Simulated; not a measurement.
# BaAuSb3, a composed functional: a self-consistent calculation at fixed positions

Program: an electronic-structure code (development build), plane waves with its own PAW datasets. The cell is a known structure type with other elements put in, then strained and with its atoms displaced. It was generated, and needn't be a real material.

## Input

Lengths are in Å, energies in eV and positions fractional. Keys for the starting density, mixing and convergence are left out.

```yaml
crystal:
  lattice:
    - [-0.070726, 5.066736, -0.024745]
    - [4.949172, -0.070726, 0.045709]
    - [2.38841, 2.525512, -5.564113]
  atoms:
    - { symbol: Ba, position: [0.997377, 0.989822, 0.985841] }
    - { symbol: Au, position: [0.304547, 0.352852, 0.296646] }
    - { symbol: Sb, position: [0.594499, 0.578028, 0.825807] }
    - { symbol: Sb, position: [0.257648, 0.757512, 0.50954] }
    - { symbol: Sb, position: [0.791208, 0.261816, 0.457423] }
kpoints:
  mp_grid: { grid: [2, 2, 2], shift: [0, 0, 0] }
magnetization:
  spin_polarized: false
scf:
  occupations: { method: fermi_dirac }
hamiltonian:
  pseudopotentials: { kind: paw }
  xc: { preset: r2scan0, exx: 0.169 }
basis:
  ecutwfc: 500
```

## Result

The hybrid ran on the mesh above. Its free energy and density were then corrected to a 4×4×3 mesh, by adding the change that an r2SCAN run showed between the two meshes.

- Free energy: -38624.6107 eV per cell, -7724.9221 eV per atom (its zero depends on the PAW datasets)
- Valence electrons: 74
- k-points at the start of the run: 8
- Spin: not polarised

Electrons near each atom are the smooth valence density's integral over a sphere (radii in Å: Ba 1.40, Au 1.40, Sb 1.40). The spheres may overlap, only waves up to 11 Å⁻¹ are summed, and the values aren't ionic charges.

| Atom | Electrons |
|---|---|
| Ba 1 | 7.35 |
| Au 2 | 18.18 |
| Sb 3 | 13.14 |
| Sb 4 | 13.09 |
| Sb 5 | 13.24 |

Long-wave Fourier components of the smooth valence density, as its integral over the cell times exp(-iG·r), in electrons:

| h k l | d, Å | Re | Im |
|---|---|---|---|
| 0 0 1 | 5.574 | -16.7 | -6.45 |
| 1 0 1 | 4.628 | -15.3 | 4.04 |
| 1 0 0 | 4.595 | -6.49 | -8.14 |
| 0 1 0 | 4.553 | -13.9 | -6.33 |
| 0 1 1 | 4.492 | -16.2 | 6.44 |
| 1 -1 0 | 3.590 | 7.27 | 4.65 |
| 1 1 1 | 3.490 | 7.04 | 6.85 |
| 1 -1 1 | 3.046 | 26.4 | -4.05 |
| 1 0 2 | 3.010 | 9.00 | -1.43 |
| 0 1 -1 | 2.997 | 17.6 | 4.22 |
| 1 -1 -1 | 2.991 | 16.7 | -2.36 |
| 1 0 -1 | 2.983 | 11.5 | 9.12 |
| 1 1 0 | 2.967 | 18.0 | -1.49 |
| 1 1 2 | 2.950 | 24.1 | -3.07 |

This state isn't known to be the ground state.
